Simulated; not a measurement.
# P2Ni2Eu, HSE06: a self-consistent calculation at fixed positions

Program: an electronic-structure code (development build), plane waves with its own PAW datasets. The cell is strained, with displaced atoms. It was generated, and needn't be a real material.

## Input

Lengths are in Å, energies in eV and positions fractional. Keys for the starting density, mixing and convergence are left out.

```yaml
crystal:
  lattice:
    - [0.037393, 3.834471, 0.111438]
    - [3.852331, 0.037393, -0.054561]
    - [2.010459, 1.801954, -4.71915]
  atoms:
    - { symbol: P, position: [0.428886, 0.403999, 0.281926], spin: 0.0 }
    - { symbol: P, position: [0.625734, 0.583048, 0.762218], spin: 0.0 }
    - { symbol: Ni, position: [0.772437, 0.284591, 0.51892], spin: 2.0 }
    - { symbol: Ni, position: [0.237625, 0.780478, 0.498688], spin: 2.0 }
    - { symbol: Eu, position: [0.960099, 0.970942, 0.050038], spin: 7.0 }
kpoints:
  mp_grid: { grid: [3, 3, 2], shift: [0, 0, 0] }
magnetization:
  spin_polarized: true
scf:
  occupations: { method: fermi_dirac }
hamiltonian:
  pseudopotentials: { kind: paw }
  xc: hse06
basis:
  ecutwfc: 420
```

## Result

The hybrid ran on the mesh above. Its free energy and density were then corrected to a 5×5×4 mesh, by adding the change that a PBE run showed between the two meshes.

- Free energy: -21959.5260 eV per cell, -4391.9052 eV per atom (its zero depends on the PAW datasets)
- Valence electrons: 63
- k-points at the start of the run: 10
- Spin: collinear
- Total spin moment of the cell: about 6.7 μB

Electrons near each atom are the smooth valence density's integral over a sphere (radii in Å: P 1.39, Ni 1.38, Eu 1.40). The spheres may overlap, only waves up to 11 Å⁻¹ are summed, and the values aren't ionic charges. The spin moments are the program's own, from other spheres that don't overlap.

| Atom | Electrons | Spin moment, μB |
|---|---|---|
| P 1 | 5.29 | -0.01 |
| P 2 | 5.11 | -0.01 |
| Ni 3 | 18.55 | -0.01 |
| Ni 4 | 18.34 | -0.01 |
| Eu 5 | 15.03 | 6.52 |

Long-wave Fourier components of the smooth valence density, as the integral over the cell of the density times exp(-iG·r), in electrons:

| h k l | d, Å | Re | Im |
|---|---|---|---|
| 0 0 1 | 4.740 | -19.8 | -2.27 |
| 1 0 0 | 3.624 | 10.2 | 3.43 |
| 0 1 1 | 3.604 | 11.0 | -1.84 |
| 0 1 0 | 3.532 | 6.48 | 1.94 |
| 1 0 1 | 3.482 | 3.61 | 0.52 |
| 1 1 1 | 2.744 | -13.4 | 7.78 |
| 1 -1 0 | 2.688 | -14.1 | -4.48 |
| 1 0 -1 | 2.509 | 7.09 | 4.25 |
| 0 1 2 | 2.478 | 5.77 | -2.82 |
| 0 1 -1 | 2.409 | 6.63 | 4.04 |
| 1 -1 -1 | 2.401 | 30.4 | 8.41 |
| 1 1 0 | 2.396 | 30.9 | -2.51 |
| 1 0 2 | 2.371 | 14.0 | -4.25 |
| 0 0 2 | 2.370 | 27.9 | -6.53 |

This state isn't known to be the ground state. The atoms' spin moments are those before the correction to the finer mesh.
